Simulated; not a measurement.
# SnSe4Cu2Hg, r2SCANh: a self-consistent calculation at fixed positions

Program: an electronic-structure code (development build), plane waves with its own PAW datasets. The cell is strained, with displaced atoms. It was generated, and needn't be a real material.

## Input

Lengths are in Å, energies in eV and positions fractional. Keys for the starting density, mixing and convergence are left out.

```yaml
crystal:
  lattice:
    - [-0.086493, 5.913809, 0.014206]
    - [5.820995, -0.086493, 0.012855]
    - [2.85466, 2.899745, -5.801911]
  atoms:
    - { symbol: Sn, position: [0.497281, 0.485743, 0.00248] }
    - { symbol: Se, position: [0.405245, 0.414876, 0.713736] }
    - { symbol: Se, position: [0.616457, 0.109679, 0.263009] }
    - { symbol: Se, position: [0.886323, 0.893117, 0.729475] }
    - { symbol: Se, position: [0.120375, 0.597831, 0.256189] }
    - { symbol: Cu, position: [0.767918, 0.253953, 0.48155] }
    - { symbol: Cu, position: [0.256225, 0.760597, 0.495251] }
    - { symbol: Hg, position: [0.974482, 0.004671, 0.01612] }
kpoints:
  mp_grid: { grid: [2, 2, 2], shift: [0, 0, 0] }
magnetization:
  spin_polarized: false
scf:
  occupations: { method: fermi_dirac }
hamiltonian:
  pseudopotentials: { kind: paw }
  xc: r2scanh
basis:
  ecutwfc: 500
```

## Result

The hybrid ran on the mesh above. Its free energy and density were then corrected to a 4×4×3 mesh, by adding the change that an r2SCAN run showed between the two meshes.

- Free energy: -55039.6648 eV per cell, -6879.9581 eV per atom (its zero depends on the PAW datasets)
- Valence electrons: 136
- k-points at the start of the run: 8
- Spin: not polarised

Electrons near each atom are the smooth valence density's integral over a sphere (radii in Å: Sn 1.40, Se 1.40, Cu 1.40, Hg 1.40). The spheres may overlap, only waves up to 11 Å⁻¹ are summed, and the values aren't ionic charges.

| Atom | Electrons |
|---|---|
| Sn 1 | 12.25 |
| Se 2 | 15.11 |
| Se 3 | 15.25 |
| Se 4 | 15.11 |
| Se 5 | 15.14 |
| Cu 6 | 18.56 |
| Cu 7 | 18.50 |
| Hg 8 | 18.64 |

Long-wave Fourier components of the smooth valence density, as the integral over the cell of the density times exp(-iG·r), in electrons:

| h k l | d, Å | Re | Im |
|---|---|---|---|
| 0 0 1 | 5.815 | -12.8 | -4.84 |
| 1 0 0 | 5.280 | 5.45 | 3.44 |
| 1 0 1 | 5.260 | 5.79 | 0.56 |
| 0 1 0 | 5.213 | 4.65 | -0.75 |
| 0 1 1 | 5.195 | 1.70 | -2.35 |
| 1 -1 0 | 4.210 | -7.51 | 6.90 |
| 1 1 1 | 4.087 | -7.40 | 9.30 |
| 1 -1 -1 | 3.410 | 48.8 | -46.5 |
| 1 -1 1 | 3.410 | 51.6 | 47.8 |
| 1 1 0 | 3.354 | 55.6 | 43.9 |
| 1 1 2 | 3.334 | 54.9 | -45.9 |
| 1 0 -1 | 3.249 | 4.69 | 4.18 |
| 1 0 2 | 3.235 | 1.98 | -0.49 |
| 0 1 -1 | 3.233 | 8.12 | 0.87 |

This state isn't known to be the ground state.
